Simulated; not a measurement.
# Os2Br2Nd, a composed functional +U: a self-consistent calculation at fixed positions

Program: an electronic-structure code (development build), plane waves with its own PAW datasets. The cell is a known structure type with other elements put in, at an estimated volume. It was generated, and needn't be a real material.

## Input

Lengths are in Å, energies in eV and positions fractional. Keys for the starting density, mixing and convergence are left out.

```yaml
crystal:
  lattice:
    - [0.0, 4.58893, 0.0]
    - [4.58893, 0.0, 0.0]
    - [2.294465, 2.294465, -5.426307]
  atoms:
    - { symbol: Os, position: [0.75, 0.25, 0.5] }
    - { symbol: Os, position: [0.25, 0.75, 0.5] }
    - { symbol: Br, position: [0.375, 0.375, 0.25] }
    - { symbol: Br, position: [0.625, 0.625, 0.75] }
    - { symbol: Nd, position: [0.0, 0.0, 0.0] }
kpoints:
  mp_grid: { grid: [4, 4, 4], shift: [0.0, 0.0, 0.0] }
magnetization:
  spin_polarized: false
scf:
  occupations: { method: fermi_dirac }
hamiltonian:
  pseudopotentials: { kind: paw }
  xc: { exchange: r2scan, correlation: pbesol }
  hubbard:
    projectors: all-electron-ortho-atomic
    sites: [{ species: Nd, l: f, u_eff: 3.43 }]
basis:
  ecutwfc: 500
```

## Result

- Free energy: -35765.5663 eV per cell, -7153.1133 eV per atom (its zero depends on the PAW datasets)
- Energy extrapolated to zero smearing: -35765.4530 eV per cell
- Valence electrons: 60
- k-points at the start of the run: 36 (the crystal's symmetry wasn't imposed)
- Spin: not polarised

Electrons near each atom are the smooth valence density's integral over a sphere (radii in Å: Os 1.40, Br 1.40, Nd 1.40). The spheres may overlap, only waves up to 11 Å⁻¹ are summed, and the values aren't ionic charges.

| Atom | Electrons |
|---|---|
| Os 1 | 14.61 |
| Os 2 | 14.61 |
| Br 3 | 6.28 |
| Br 4 | 6.28 |
| Nd 5 | 11.49 |

Eigenvalues of the Hubbard occupation matrices (for one spin):

- Nd 5 4f: 0.00 0.00 0.00 0.01 0.01 0.84 0.96

Long-wave Fourier components of the smooth valence density, as its integral over the cell times exp(-iG·r), in electrons:

| h k l | d, Å | Re | Im |
|---|---|---|---|
| 0 0 1 | 5.426 | -16.0 | 0.00 |
| 0 1 0 | 4.227 | 3.00 | 0.00 |
| 0 1 1 | 4.227 | 3.00 | 0.00 |
| 1 0 0 | 4.227 | 3.00 | 0.00 |
| 1 0 1 | 4.227 | 3.00 | 0.00 |
| 1 1 1 | 3.245 | -6.08 | 0.00 |
| 1 -1 0 | 3.245 | -6.12 | 0.00 |
| 0 1 2 | 2.841 | 9.52 | 0.00 |
| 0 1 -1 | 2.841 | 9.52 | 0.00 |
| 1 0 2 | 2.841 | 9.52 | 0.00 |
| 1 0 -1 | 2.841 | 9.52 | 0.00 |
| 1 1 0 | 2.785 | 22.9 | 0.00 |
| 1 1 2 | 2.785 | 22.9 | 0.00 |
| 1 -1 1 | 2.785 | 22.9 | 0.00 |

This state isn't known to be the ground state.
